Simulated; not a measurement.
# N2OsTiI2, PBE: a self-consistent calculation at fixed positions

Program: an electronic-structure code (development build), plane waves with its own PAW datasets. The cell is a crystal's, with a point defect. It was generated, and needn't be a real material.

## Input

Lengths are in Å, energies in eV and positions fractional. Keys for the starting density, mixing and convergence are left out.

```yaml
crystal:
  lattice:
    - [3.980531, -0.16754, -0.031473]
    - [-0.14943, 3.520332, 0.007228]
    - [-0.071515, 0.018414, 9.061562]
  atoms:
    - { symbol: "N", position: [0.011427, 0.950779, 0.965845] }
    - { symbol: "N", position: [0.499028, 0.501468, 0.027055] }
    - { symbol: Os, position: [0.999987, 0.448716, 0.090631] }
    - { symbol: Ti, position: [0.507572, 0.983074, 0.922399] }
    - { symbol: I, position: [0.026802, 0.009253, 0.309129] }
    - { symbol: I, position: [0.496794, 0.471148, 0.688603] }
kpoints:
  mp_grid: { grid: [5, 5, 2], shift: [0.0, 0.5, 0.0] }
magnetization:
  spin_polarized: false
scf:
  occupations: { method: fermi_dirac, width: 0.0222 }
  lower_state_search: "off"
hamiltonian:
  pseudopotentials: { kind: paw }
  xc: pbe
basis:
  ecutwfc: 420
```

## Result

- Free energy: -29678.8101 eV per cell, -4946.4684 eV per atom (its zero depends on the PAW datasets)
- Energy extrapolated to zero smearing: -29678.8024 eV per cell
- Valence electrons: 72
- k-points at the start of the run: 26
- Spin: not polarised

Electrons near each atom are the smooth valence density's integral over a sphere (radii in Å: N 1.02, Os 1.40, Ti 1.40, I 1.40). The spheres may overlap, only waves up to 11 Å⁻¹ are summed, and the values aren't ionic charges.

| Atom | Electrons |
|---|---|
| N 1 | 4.95 |
| N 2 | 5.00 |
| Os 3 | 15.11 |
| Ti 4 | 11.57 |
| I 5 | 15.18 |
| I 6 | 15.17 |

Long-wave Fourier components of the smooth valence density, as its integral over the cell times exp(-iG·r), in electrons:

| h k l | d, Å | Re | Im |
|---|---|---|---|
| 0 0 1 | 9.061 | 20.1 | -2.61 |
| 0 0 2 | 4.530 | -1.12 | -3.35 |
| 1 0 0 | 3.970 | 2.33 | -2.18 |
| 1 0 -1 | 3.657 | 3.58 | 30.6 |
| 1 0 1 | 3.615 | 0.12 | -28.6 |
| 0 1 0 | 3.511 | -1.89 | -3.98 |
| 0 1 1 | 3.277 | -2.24 | -9.86 |
| 0 1 -1 | 3.270 | -0.07 | 10.2 |
| 0 0 3 | 3.020 | 23.7 | -0.90 |
| 1 0 -2 | 3.009 | -1.34 | -0.74 |
| 1 0 2 | 2.963 | 0.26 | 3.42 |
| 0 1 2 | 2.779 | -4.24 | 29.8 |
| 0 1 -2 | 2.771 | 4.23 | -26.0 |
| 1 -1 0 | 2.747 | 10.2 | 0.04 |

This state isn't known to be the ground state.
